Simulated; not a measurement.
# LaB6, HSE06: a self-consistent calculation at fixed positions

Program: an electronic-structure code (development build), plane waves with its own PAW datasets. The cell is strained, with displaced atoms. It was generated, and needn't be a real material.

## Input

Lengths are in Å, energies in eV and positions fractional. Keys for the starting density, mixing and convergence are left out.

```yaml
crystal:
  lattice:
    - [4.327887, -0.070906, -0.031583]
    - [-0.070906, 4.274896, 0.026396]
    - [-0.031583, 0.026396, 4.080648]
  atoms:
    - { symbol: La, position: [0.9961, 0.010271, 0.998658] }
    - { symbol: B, position: [0.193678, 0.507579, 0.502589] }
    - { symbol: B, position: [0.499376, 0.201162, 0.501877] }
    - { symbol: B, position: [0.811184, 0.501492, 0.491325] }
    - { symbol: B, position: [0.500485, 0.798457, 0.498536] }
    - { symbol: B, position: [0.502895, 0.495489, 0.192735] }
    - { symbol: B, position: [0.500215, 0.503371, 0.803681] }
kpoints:
  mp_grid: { grid: [3, 3, 3], shift: [0, 0, 0] }
magnetization:
  spin_polarized: false
scf:
  occupations: { method: gaussian, width: 0.2652 }
hamiltonian:
  pseudopotentials: { kind: paw }
  xc: hse06
basis:
  ecutwfc: 420
```

## Result

The hybrid ran on the mesh above. Its free energy and density were then corrected to a 4×4×5 mesh, by adding the change that a PBE run showed between the two meshes.

- Free energy: -7194.2003 eV per cell, -1027.7429 eV per atom (its zero depends on the PAW datasets)
- Valence electrons: 29
- k-points at the start of the run: 14
- Spin: not polarised

Electrons near each atom are the smooth valence density's integral over a sphere (radii in Å: La 1.40, B 1.15). The spheres may overlap, only waves up to 11 Å⁻¹ are summed, and the values aren't ionic charges.

| Atom | Electrons |
|---|---|
| La 1 | 8.10 |
| B 2 | 3.38 |
| B 3 | 3.36 |
| B 4 | 3.35 |
| B 5 | 3.39 |
| B 6 | 3.53 |
| B 7 | 3.54 |

Long-wave Fourier components of the smooth valence density, as its integral over the cell times exp(-iG·r), in electrons:

| h k l | d, Å | Re | Im |
|---|---|---|---|
| 1 0 0 | 4.326 | -0.52 | 0.18 |
| 0 1 0 | 4.273 | -0.79 | -0.31 |
| 0 0 1 | 4.080 | -0.58 | 0.00 |
| 1 -1 0 | 3.091 | 5.07 | 0.32 |
| 1 1 0 | 2.991 | 4.85 | -0.13 |
| 1 0 -1 | 2.990 | 4.56 | 0.14 |
| 0 1 1 | 2.969 | 4.70 | -0.27 |
| 1 0 1 | 2.946 | 4.65 | 0.12 |
| 0 1 -1 | 2.933 | 4.66 | -0.41 |
| 1 -1 -1 | 2.487 | 4.99 | 0.18 |
| 1 -1 1 | 2.441 | 4.50 | 0.26 |
| 1 1 -1 | 2.414 | 4.48 | -0.17 |
| 1 1 1 | 2.411 | 4.35 | -0.09 |
| 2 0 0 | 2.163 | 3.67 | 0.10 |

This state isn't known to be the ground state.
